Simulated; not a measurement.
# Mg4O4H4F3, PBE: a self-consistent calculation at fixed positions

Program: an electronic-structure code (development build), plane waves with its own PAW datasets. The cell is a crystal's, with a point defect. It was generated, and needn't be a real material.

## Input

Lengths are in Å, energies in eV and positions fractional. Keys for the starting density, mixing and convergence are left out.

```yaml
crystal:
  lattice:
    - [10.208671, 0.038743, 0.007465]
    - [0.01175, 3.106828, 0.011582]
    - [0.003446, 0.017627, 4.742233]
  atoms:
    - { symbol: Mg, position: [0.132991, 0.734463, 0.512708] }
    - { symbol: Mg, position: [0.36894, 0.257167, 0.014454] }
    - { symbol: Mg, position: [0.62798, 0.757187, 0.988777] }
    - { symbol: Mg, position: [0.868031, 0.25214, 0.482135] }
    - { symbol: O, position: [0.449239, 0.748955, 0.778966] }
    - { symbol: O, position: [0.048429, 0.244936, 0.276728] }
    - { symbol: O, position: [0.950588, 0.75936, 0.717267] }
    - { symbol: O, position: [0.544949, 0.248382, 0.226594] }
    - { symbol: H, position: [0.926234, 0.745885, 0.911976] }
    - { symbol: H, position: [0.57523, 0.241922, 0.415135] }
    - { symbol: H, position: [0.424828, 0.74972, 0.582811] }
    - { symbol: H, position: [0.076281, 0.245082, 0.083717] }
    - { symbol: F, position: [0.299194, 0.741445, 0.247055] }
    - { symbol: F, position: [0.705089, 0.2621, 0.753316] }
    - { symbol: F, position: [0.794192, 0.745688, 0.253402] }
kpoints:
  mp_grid: { grid: [2, 6, 4], shift: [0.5, 0.0, 0.5] }
magnetization:
  spin_polarized: false
scf:
  occupations: { method: fermi_dirac }
hamiltonian:
  pseudopotentials: { kind: paw }
  xc: pbe
basis:
  ecutwfc: 420
```

## Result

- Free energy: -12467.4303 eV per cell, -831.1620 eV per atom (its zero depends on the PAW datasets)
- Energy extrapolated to zero smearing: -12467.4234 eV per cell
- Valence electrons: 89
- k-points at the start of the run: 24
- Spin: not polarised

Electrons near each atom are the smooth valence density's integral over a sphere (radii in Å: Mg 1.40, O 0.95, H 0.66, F 0.96). The spheres may overlap, only waves up to 11 Å⁻¹ are summed, and the values aren't ionic charges.

| Atom | Electrons |
|---|---|
| Mg 1 | 9.26 |
| Mg 2 | 9.52 |
| Mg 3 | 9.52 |
| Mg 4 | 9.59 |
| O 5 | 5.91 |
| O 6 | 5.91 |
| O 7 | 5.92 |
| O 8 | 5.94 |
| H 9 | 1.08 |
| H 10 | 1.11 |
| H 11 | 1.06 |
| H 12 | 1.07 |
| F 13 | 6.75 |
| F 14 | 6.75 |
| F 15 | 6.76 |

Long-wave Fourier components of the smooth valence density, as its integral over the cell times exp(-iG·r), in electrons:

| h k l | d, Å | Re | Im |
|---|---|---|---|
| 1 0 0 | 10.208 | -2.39 | 6.29 |
| 2 0 0 | 5.104 | 1.19 | 4.05 |
| 0 0 1 | 4.742 | -0.10 | -6.82 |
| 1 0 1 | 4.303 | -29.3 | -1.87 |
| 1 0 -1 | 4.298 | -17.7 | 1.19 |
| 2 0 1 | 3.477 | 0.45 | 4.41 |
| 2 0 -1 | 3.472 | 0.14 | -4.62 |
| 3 0 0 | 3.403 | 4.00 | -4.07 |
| 0 1 0 | 3.107 | -1.22 | 5.59 |
| 1 1 0 | 2.978 | 5.33 | 1.96 |
| 1 -1 0 | 2.966 | -5.32 | -0.56 |
| 3 0 1 | 2.767 | 23.1 | 3.92 |
| 3 0 -1 | 2.763 | 16.9 | -3.99 |
| 2 1 0 | 2.663 | 8.44 | -4.34 |

This state isn't known to be the ground state.
